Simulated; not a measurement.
# Dy2Ag2As4, PBE: a self-consistent calculation at fixed positions

Program: an electronic-structure code (development build), plane waves with its own PAW datasets. The cell is disordered. It was generated, and needn't be a real material.

## Input

Lengths are in Å, energies in eV and positions fractional. Keys for the starting density, mixing and convergence are left out.

```yaml
crystal:
  lattice:
    - [6.337308, -0.661715, 1.079334]
    - [-1.064684, 6.088471, -1.208375]
    - [-0.127406, 1.309695, 4.42359]
  atoms:
    - { symbol: Dy, position: [0.814724, 0.175645, 0.061556] }
    - { symbol: Dy, position: [0.372392, 0.365572, 0.556002] }
    - { symbol: Ag, position: [0.778514, 0.838971, 0.606535] }
    - { symbol: Ag, position: [0.393413, 0.7025, 0.010268] }
    - { symbol: As, position: [0.12259, 0.931791, 0.896995] }
    - { symbol: As, position: [0.418696, 0.923573, 0.473669] }
    - { symbol: As, position: [0.755557, 0.613141, 0.126371] }
    - { symbol: As, position: [0.03556, 0.586063, 0.654918] }
kpoints:
  mp_grid: { grid: [3, 3, 4], shift: [0.0, 0.0, 0.5] }
magnetization:
  spin_polarized: false
scf:
  occupations: { method: fermi_dirac }
  lower_state_search: "off"
hamiltonian:
  pseudopotentials: { kind: paw }
  xc: pbe
basis:
  ecutwfc: 420
```

## Result

- Free energy: -55810.5295 eV per cell, -6976.3162 eV per atom (its zero depends on the PAW datasets)
- Energy extrapolated to zero smearing: -55809.7344 eV per cell
- Valence electrons: 138
- k-points at the start of the run: 18
- Spin: not polarised

Electrons near each atom are the smooth valence density's integral over a sphere (radii in Å: Dy 1.40, Ag 1.40, As 1.40). The spheres may overlap, only waves up to 11 Å⁻¹ are summed, and the values aren't ionic charges.

| Atom | Electrons |
|---|---|
| Dy 1 | 17.91 |
| Dy 2 | 17.90 |
| Ag 3 | 18.27 |
| Ag 4 | 18.22 |
| As 5 | 14.19 |
| As 6 | 14.15 |
| As 7 | 14.14 |
| As 8 | 14.10 |

Long-wave Fourier components of the smooth valence density, as its integral over the cell times exp(-iG·r), in electrons:

| h k l | d, Å | Re | Im |
|---|---|---|---|
| 1 0 0 | 6.111 | -4.10 | 4.22 |
| 0 1 0 | 5.961 | 2.71 | 29.4 |
| 1 -1 0 | 5.136 | 2.82 | 6.92 |
| 0 0 1 | 4.550 | 2.51 | 14.9 |
| 1 0 1 | 3.920 | 25.8 | 23.4 |
| 0 1 1 | 3.873 | -6.92 | 4.85 |
| 1 1 0 | 3.729 | 3.11 | 2.99 |
| 1 0 -1 | 3.428 | -1.43 | -1.69 |
| 1 -1 1 | 3.410 | -7.17 | 14.5 |
| 0 1 -1 | 3.405 | 11.2 | 0.88 |
| 1 -1 -1 | 3.401 | -16.1 | 0.21 |
| 1 1 1 | 3.155 | 23.3 | -35.9 |
| 2 -1 0 | 3.143 | -10.6 | -5.58 |
| 1 -2 0 | 3.081 | -10.6 | 4.21 |

This state isn't known to be the ground state.
